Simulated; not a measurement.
# SmSb2Si2, a composed functional: a self-consistent calculation at fixed positions

Program: an electronic-structure code (development build), plane waves with its own PAW datasets. The cell is a known structure type with other elements put in, at an estimated volume. It was generated, and needn't be a real material.

## Input

Lengths are in Å, energies in eV and positions fractional. Keys for the starting density, mixing and convergence are left out.

```yaml
crystal:
  lattice:
    - [4.53230638, 0.0, 0.0]
    - [-2.2661527, 3.92509362, 0.0]
    - [0.0, 0.0, 7.25147392]
  atoms:
    - { symbol: Sm, position: [0.0, 0.0, 0.0] }
    - { symbol: Sb, position: [0.3333, 0.6667, 0.6418] }
    - { symbol: Sb, position: [0.6667, 0.3333, 0.3582] }
    - { symbol: Si, position: [0.3333, 0.6667, 0.2643] }
    - { symbol: Si, position: [0.6667, 0.3333, 0.7357] }
kpoints:
  mp_grid: { grid: [5, 5, 3], shift: [0.0, 0.0, 0.5] }
magnetization:
  spin_polarized: false
scf:
  occupations: { method: fermi_dirac, width: 0.0638 }
  lower_state_search: "off"
hamiltonian:
  pseudopotentials: { kind: paw }
  xc: { exchange: { b88: 0.79, rpbe: 0.21 }, correlation: pbesol }
basis:
  ecutwfc: 420
```

## Result

- Free energy: -22582.1874 eV per cell, -4516.4375 eV per atom (its zero depends on the PAW datasets)
- Energy extrapolated to zero smearing: -22582.0291 eV per cell
- Valence electrons: 54
- k-points at the start of the run: 24
- Spin: not polarised

Electrons near each atom are the smooth valence density's integral over a sphere (radii in Å: Sm 1.40, Sb 1.40, Si 1.40). The spheres may overlap, only waves up to 11 Å⁻¹ are summed, and the values aren't ionic charges.

| Atom | Electrons |
|---|---|
| Sm 1 | 13.66 |
| Sb 2 | 13.19 |
| Sb 3 | 13.19 |
| Si 4 | 3.27 |
| Si 5 | 3.27 |

Long-wave Fourier components of the smooth valence density, as its integral over the cell times exp(-iG·r), in electrons:

| h k l | d, Å | Re | Im |
|---|---|---|---|
| 0 0 1 | 7.252 | -3.43 | 0.00 |
| 0 1 0 | 3.925 | -1.85 | 0.00 |
| 1 0 0 | 3.925 | -1.85 | 0.00 |
| 1 -1 0 | 3.925 | -1.87 | 0.00 |
| 0 0 2 | 3.626 | 2.63 | 0.00 |
| 0 1 1 | 3.452 | 5.40 | 0.00 |
| 0 1 -1 | 3.452 | 26.8 | 0.00 |
| 1 0 1 | 3.452 | 26.8 | 0.00 |
| 1 0 -1 | 3.452 | 5.40 | 0.00 |
| 1 -1 1 | 3.452 | 5.41 | 0.00 |
| 1 -1 -1 | 3.452 | 26.8 | 0.00 |
| 0 1 2 | 2.663 | 23.4 | 0.00 |
| 0 1 -2 | 2.663 | -3.34 | 0.00 |
| 1 0 2 | 2.663 | -3.34 | 0.00 |

This state isn't known to be the ground state.
